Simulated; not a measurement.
# Ta3B4, r2SCAN: a self-consistent calculation at fixed positions

Program: an electronic-structure code (development build), plane waves with its own PAW datasets. The cell is a known structure type with other elements put in, at an estimated volume, with no exact symmetry. It was generated, and needn't be a real material.

## Input

Lengths are in Å, energies in eV and positions fractional. Keys for the starting density, mixing and convergence are left out.

```yaml
crystal:
  lattice:
    - [-0.02879848, -0.03563123, 3.13397872]
    - [3.33734539, 0.04024258, -0.030271]
    - [1.76869427, 7.10119167, -1.66181068]
  atoms:
    - { symbol: Ta, position: [0.50964, 0.027027, 5.9e-05] }
    - { symbol: B, position: [0.356902, 0.640017, 0.742112] }
    - { symbol: B, position: [0.639692, 0.373875, 0.258848] }
    - { symbol: Ta, position: [0.150178, 0.814277, 0.352925] }
    - { symbol: Ta, position: [0.80642, 0.172899, 0.652058] }
    - { symbol: B, position: [0.962892, 0.537708, 0.900353] }
    - { symbol: B, position: [0.067671, 0.448719, 0.107955] }
kpoints:
  mp_grid: { grid: [6, 6, 3], shift: [0.0, 0.0, 0.0] }
magnetization:
  spin_polarized: false
scf:
  occupations: { method: fermi_dirac }
  lower_state_search: "off"
hamiltonian:
  pseudopotentials: { kind: paw }
  xc: r2scan
basis:
  ecutwfc: 500
```

## Result

- Free energy: -30463.3056 eV per cell, -4351.9008 eV per atom (its zero depends on the PAW datasets)
- Energy extrapolated to zero smearing: -30463.2675 eV per cell
- Valence electrons: 51
- k-points at the start of the run: 56
- Spin: not polarised

Electrons near each atom are the smooth valence density's integral over a sphere (radii in Å: Ta 1.40, B 1.15). The spheres may overlap, only waves up to 11 Å⁻¹ are summed, and the values aren't ionic charges.

| Atom | Electrons |
|---|---|
| Ta 1 | 11.72 |
| B 2 | 3.17 |
| B 3 | 3.19 |
| Ta 4 | 11.44 |
| Ta 5 | 11.44 |
| B 6 | 3.72 |
| B 7 | 3.72 |

Long-wave Fourier components of the smooth valence density, as the integral over the cell of the density times exp(-iG·r), in electrons:

| h k l | d, Å | Re | Im |
|---|---|---|---|
| 0 0 1 | 7.060 | 1.79 | 0.10 |
| 0 0 2 | 3.530 | 0.51 | 0.12 |
| 0 1 1 | 3.264 | 8.88 | -1.03 |
| 0 1 0 | 3.230 | 8.14 | -1.03 |
| 1 0 -1 | 3.073 | -0.32 | 1.09 |
| 1 0 0 | 3.044 | 0.55 | 0.99 |
| 0 1 2 | 2.753 | -5.39 | -1.24 |
| 0 1 -1 | 2.692 | -5.22 | -1.83 |
| 1 0 -2 | 2.635 | -13.4 | -1.54 |
| 1 0 1 | 2.582 | -12.9 | -1.12 |
| 0 0 3 | 2.353 | 13.2 | -0.37 |
| 1 -1 -1 | 2.304 | 4.23 | 0.81 |
| 1 1 0 | 2.264 | 4.08 | 2.56 |
| 1 -1 -2 | 2.212 | -10.1 | -0.95 |

This state isn't known to be the ground state.
